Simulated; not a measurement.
# Er3In3Rh3, r2SCAN: a self-consistent calculation at fixed positions

Program: an electronic-structure code (development build), plane waves with its own PAW datasets. The cell is strained, with displaced atoms. It was generated, and needn't be a real material.

## Input

Lengths are in Å, energies in eV and positions fractional. Keys for the starting density, mixing and convergence are left out.

```yaml
crystal:
  lattice:
    - [7.836278, -0.091341, 0.24036]
    - [-3.997243, 6.388429, -0.024239]
    - [0.123611, 0.056973, 3.995889]
  atoms:
    - { symbol: Er, position: [0.589409, 0.990629, 0.587983] }
    - { symbol: Er, position: [0.402739, 0.409321, 0.487237] }
    - { symbol: Er, position: [0.031824, 0.620677, 0.489526] }
    - { symbol: In, position: [0.26087, 0.003534, 0.049419] }
    - { symbol: In, position: [0.750869, 0.751396, 0.031649] }
    - { symbol: In, position: [0.950215, 0.188577, 0.027951] }
    - { symbol: Rh, position: [0.001529, 0.025114, 0.491616] }
    - { symbol: Rh, position: [0.327825, 0.664943, 0.974712] }
    - { symbol: Rh, position: [0.662191, 0.337238, 0.928356] }
kpoints:
  mp_grid: { grid: [3, 3, 5], shift: [0.0, 0.0, 0.5] }
magnetization:
  spin_polarized: false
scf:
  occupations: { method: gaussian, width: 0.2653 }
  lower_state_search: standard
hamiltonian:
  pseudopotentials: { kind: paw }
  xc: r2scan
basis:
  ecutwfc: 500
```

## Result

- Free energy: -72376.2391 eV per cell, -8041.8043 eV per atom (its zero depends on the PAW datasets)
- Energy extrapolated to zero smearing: -72375.5981 eV per cell
- Valence electrons: 156
- k-points at the start of the run: 23
- Spin: not polarised

Electrons near each atom are the smooth valence density's integral over a sphere (radii in Å: Er 1.40, In 1.40, Rh 1.40). The spheres may overlap, only waves up to 11 Å⁻¹ are summed, and the values aren't ionic charges.

| Atom | Electrons |
|---|---|
| Er 1 | 20.08 |
| Er 2 | 19.95 |
| Er 3 | 19.95 |
| In 4 | 11.60 |
| In 5 | 11.59 |
| In 6 | 11.75 |
| Rh 7 | 16.52 |
| Rh 8 | 16.29 |
| Rh 9 | 16.22 |

Long-wave Fourier components of the smooth valence density, as its integral over the cell times exp(-iG·r), in electrons:

| h k l | d, Å | Re | Im |
|---|---|---|---|
| 1 -1 0 | 6.735 | -1.19 | 3.58 |
| 1 0 0 | 6.583 | -3.37 | -1.82 |
| 0 1 0 | 6.339 | 3.80 | 2.33 |
| 0 0 1 | 3.989 | -9.35 | 7.19 |
| 2 -1 0 | 3.912 | 4.58 | -8.76 |
| 1 -2 0 | 3.759 | 6.22 | 25.6 |
| 1 1 0 | 3.679 | 15.9 | 19.3 |
| 1 0 1 | 3.519 | -15.8 | -5.96 |
| 1 -1 1 | 3.490 | -9.26 | -14.0 |
| 0 1 1 | 3.424 | 1.53 | 2.75 |
| 1 -1 -1 | 3.377 | -2.49 | 11.5 |
| 2 -2 0 | 3.367 | 18.1 | 5.06 |
| 0 1 -1 | 3.331 | -3.37 | -2.45 |
| 1 0 -1 | 3.313 | 1.58 | 18.7 |

This state isn't known to be the ground state.
